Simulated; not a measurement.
# SeRb2, PBE: a self-consistent calculation at fixed positions

Program: an electronic-structure code (development build), plane waves with its own PAW datasets. The cell matches entry 1535077 of the Crystallography Open Database, at 1.025 times its volume per atom.

## Input

Lengths are in Å, energies in eV and positions fractional. Keys for the starting density, mixing and convergence are left out.

```yaml
crystal:
  lattice:
    - [0.0, 4.042614, 4.042614]
    - [4.042614, 0.0, 4.042614]
    - [4.042614, 4.042614, 0.0]
  atoms:
    - { symbol: Se, position: [0.0, 0.0, 0.0] }
    - { symbol: Rb, position: [0.25, 0.25, 0.25] }
    - { symbol: Rb, position: [0.75, 0.75, 0.75] }
kpoints:
  mp_grid: { grid: [4, 4, 4], shift: [0.0, 0.0, 0.0] }
magnetization:
  spin_polarized: false
scf:
  occupations: { method: fermi_dirac }
  lower_state_search: "off"
hamiltonian:
  pseudopotentials: { kind: paw }
  xc: pbe
basis:
  ecutwfc: 420
```

## Result

- Free energy: -12006.9679 eV per cell, -4002.3226 eV per atom (its zero depends on the PAW datasets)
- Energy extrapolated to zero smearing: -12006.9679 eV per cell
- Valence electrons: 34
- k-points at the start of the run: 8
- Spin: not polarised

Electrons near each atom are the smooth valence density's integral over a sphere (radii in Å: Se 1.40, Rb 1.40). The spheres may overlap, only waves up to 11 Å⁻¹ are summed, and the values aren't ionic charges.

| Atom | Electrons |
|---|---|
| Se 1 | 14.97 |
| Rb 2 | 7.47 |
| Rb 3 | 7.47 |

Long-wave Fourier components of the smooth valence density, as its integral over the cell times exp(-iG·r), in electrons:

| h k l | d, Å | Re | Im |
|---|---|---|---|
| 0 0 1 | 4.668 | 13.8 | 0.00 |
| 0 1 0 | 4.668 | 13.8 | 0.00 |
| 1 0 0 | 4.668 | 13.8 | 0.00 |
| 1 1 1 | 4.668 | 13.8 | 0.00 |
| 0 1 1 | 4.043 | 1.67 | 0.00 |
| 1 0 1 | 4.043 | 1.67 | 0.00 |
| 1 1 0 | 4.043 | 1.67 | 0.00 |
| 0 1 -1 | 2.859 | 18.3 | 0.00 |
| 1 0 -1 | 2.859 | 18.3 | 0.00 |
| 1 1 2 | 2.859 | 18.3 | 0.00 |
| 1 2 1 | 2.859 | 18.3 | 0.00 |
| 1 -1 0 | 2.859 | 18.3 | 0.00 |
| 2 1 1 | 2.859 | 18.3 | 0.00 |
| 0 1 2 | 2.438 | 9.20 | 0.00 |

This state isn't known to be the ground state.
